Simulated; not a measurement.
# O8Be6Sr2, r2SCAN: a self-consistent calculation at fixed positions

Program: an electronic-structure code (development build), plane waves with its own PAW datasets. The cell matches entry 2106976 of the Crystallography Open Database, at 0.992 times its volume per atom.

## Input

Lengths are in Å, energies in eV and positions fractional. Keys for the starting density, mixing and convergence are left out.

```yaml
crystal:
  lattice:
    - [4.583606, 0.0, 0.0]
    - [-2.291803, 3.96952, 0.0]
    - [0.0, 0.0, 8.905724]
  atoms:
    - { symbol: O, position: [0.66667, 0.33333, 0.25] }
    - { symbol: O, position: [0.33333, 0.66667, 0.75] }
    - { symbol: Be, position: [0.0, 0.0, 0.0] }
    - { symbol: Be, position: [0.0, 0.0, 0.5] }
    - { symbol: O, position: [0.66629, 0.0, 0.0] }
    - { symbol: O, position: [0.33371, 0.33371, 0.5] }
    - { symbol: O, position: [0.0, 0.66629, 0.0] }
    - { symbol: O, position: [0.66629, 0.0, 0.5] }
    - { symbol: O, position: [0.33371, 0.33371, 0.0] }
    - { symbol: O, position: [0.0, 0.66629, 0.5] }
    - { symbol: Sr, position: [0.33333, 0.66667, 0.25] }
    - { symbol: Sr, position: [0.66667, 0.33333, 0.75] }
    - { symbol: Be, position: [0.33333, 0.66667, 0.57075] }
    - { symbol: Be, position: [0.33334, 0.66667, 0.92925] }
    - { symbol: Be, position: [0.66667, 0.33333, 0.07075] }
    - { symbol: Be, position: [0.66667, 0.33334, 0.42925] }
kpoints:
  mp_grid: { grid: [5, 5, 2], shift: [0.0, 0.0, 0.0] }
magnetization:
  spin_polarized: false
scf:
  occupations: { method: methfessel_paxton, width: 0.0589 }
  lower_state_search: "off"
hamiltonian:
  pseudopotentials: { kind: paw }
  xc: r2scan
basis:
  ecutwfc: 500
```

## Result

- Free energy: -12245.9496 eV per cell, -765.3718 eV per atom (its zero depends on the PAW datasets)
- Energy extrapolated to zero smearing: -12245.9496 eV per cell
- Valence electrons: 80
- k-points at the start of the run: 10
- Spin: not polarised

Electrons near each atom are the smooth valence density's integral over a sphere (radii in Å: O 0.95, Be 1.31, Sr 1.40). The spheres may overlap, only waves up to 11 Å⁻¹ are summed, and the values aren't ionic charges.

| Atom | Electrons |
|---|---|
| O 1 | 5.84 |
| O 2 | 5.84 |
| Be 3 | 4.98 |
| Be 4 | 4.98 |
| O 5 | 5.93 |
| O 6 | 5.93 |
| O 7 | 5.93 |
| O 8 | 5.93 |
| O 9 | 5.93 |
| O 10 | 5.93 |
| Sr 11 | 8.07 |
| Sr 12 | 8.07 |
| Be 13 | 4.58 |
| Be 14 | 4.58 |
| Be 15 | 4.58 |
| Be 16 | 4.58 |

Long-wave Fourier components of the smooth valence density, as its integral over the cell times exp(-iG·r), in electrons:

| h k l | d, Å | Re | Im |
|---|---|---|---|
| 0 0 2 | 4.453 | 13.1 | 0.00 |
| 0 1 0 | 3.970 | -11.6 | 0.00 |
| 1 0 0 | 3.970 | -11.6 | 0.00 |
| 1 -1 0 | 3.970 | -11.6 | 0.00 |
| 0 1 1 | 3.626 | -0.18 | 0.00 |
| 0 1 -1 | 3.626 | 0.18 | 0.00 |
| 1 0 1 | 3.626 | 0.18 | 0.00 |
| 1 0 -1 | 3.626 | -0.18 | 0.00 |
| 1 -1 1 | 3.626 | -0.18 | 0.00 |
| 1 -1 -1 | 3.626 | 0.18 | 0.00 |
| 0 1 2 | 2.963 | 9.65 | 0.00 |
| 0 1 -2 | 2.963 | 9.65 | 0.00 |
| 1 0 2 | 2.963 | 9.65 | 0.00 |
| 1 0 -2 | 2.963 | 9.65 | 0.00 |

This state isn't known to be the ground state.
